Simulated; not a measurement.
# Se6Tl6B2, a composed functional: a self-consistent calculation at fixed positions

Program: an electronic-structure code (development build), plane waves with its own PAW datasets. The cell is a known structure type with other elements put in, at an estimated volume, with no exact symmetry. It was generated, and needn't be a real material.

## Input

Lengths are in Å, energies in eV and positions fractional. Keys for the starting density, mixing and convergence are left out.

```yaml
crystal:
  lattice:
    - [5.57995395, -0.0463911, -0.02777423]
    - [-0.08264929, 9.80174743, -0.11325417]
    - [-1.00351528, -0.06927147, 6.71859417]
  atoms:
    - { symbol: Se, position: [0.680986, 0.243312, 0.407256] }
    - { symbol: Se, position: [0.339654, 0.762625, 0.555786] }
    - { symbol: Tl, position: [0.729621, 0.538791, 0.342812] }
    - { symbol: Tl, position: [0.251631, 0.036951, 0.653509] }
    - { symbol: Tl, position: [0.259631, 0.456234, 0.679033] }
    - { symbol: Tl, position: [0.703976, 0.951963, 0.324054] }
    - { symbol: B, position: [0.416862, 0.26901, 0.265538] }
    - { symbol: B, position: [0.582806, 0.748049, 0.753588] }
    - { symbol: Se, position: [0.202695, 0.104918, 0.169014] }
    - { symbol: Se, position: [0.737056, 0.56923, 0.819976] }
    - { symbol: Se, position: [0.74357, 0.913699, 0.860459] }
    - { symbol: Se, position: [0.254091, 0.419855, 0.193113] }
    - { symbol: Tl, position: [0.821911, 0.237025, 0.958742] }
    - { symbol: Tl, position: [0.228226, 0.740758, 0.038142] }
kpoints:
  mp_grid: { grid: [3, 2, 3], shift: [0.5, 0.5, 0.5] }
magnetization:
  spin_polarized: false
scf:
  occupations: { method: fermi_dirac }
  lower_state_search: "off"
hamiltonian:
  pseudopotentials: { kind: paw }
  xc: { exchange: { rpbe: 0.64, b88: 0.36 }, correlation: pbesol }
basis:
  ecutwfc: 420
```

## Result

- Free energy: -102129.0832 eV per cell, -7294.9345 eV per atom (its zero depends on the PAW datasets)
- Energy extrapolated to zero smearing: -102129.0826 eV per cell
- Valence electrons: 180
- k-points at the start of the run: 9
- Spin: not polarised

Electrons near each atom are the smooth valence density's integral over a sphere (radii in Å: Se 1.40, Tl 1.40, B 1.15). The spheres may overlap, only waves up to 11 Å⁻¹ are summed, and the values aren't ionic charges.

| Atom | Electrons |
|---|---|
| Se 1 | 15.54 |
| Se 2 | 15.39 |
| Tl 3 | 11.22 |
| Tl 4 | 11.21 |
| Tl 5 | 11.20 |
| Tl 6 | 11.20 |
| B 7 | 3.80 |
| B 8 | 3.35 |
| Se 9 | 15.17 |
| Se 10 | 15.13 |
| Se 11 | 15.20 |
| Se 12 | 15.37 |
| Tl 13 | 11.23 |
| Tl 14 | 11.16 |

Long-wave Fourier components of the smooth valence density, as its integral over the cell times exp(-iG·r), in electrons:

| h k l | d, Å | Re | Im |
|---|---|---|---|
| 0 1 0 | 9.799 | -0.37 | -2.00 |
| 0 0 1 | 6.712 | 0.99 | -4.89 |
| 0 1 -1 | 5.598 | 29.4 | 0.22 |
| 1 0 0 | 5.514 | -14.5 | 0.03 |
| 0 1 1 | 5.479 | -25.7 | -1.65 |
| 0 2 0 | 4.899 | 9.25 | 0.38 |
| 1 -1 0 | 4.847 | -0.06 | 9.81 |
| 1 1 0 | 4.765 | 5.41 | -7.07 |
| 1 0 -1 | 4.621 | 29.5 | 3.52 |
| 1 -1 -1 | 4.181 | 17.5 | 7.81 |
| 1 1 -1 | 4.178 | -20.2 | 4.27 |
| 0 2 -1 | 4.002 | 2.60 | -7.82 |
| 1 0 1 | 3.973 | 9.00 | 2.78 |
| 0 2 1 | 3.914 | 0.57 | 3.26 |

This state isn't known to be the ground state.
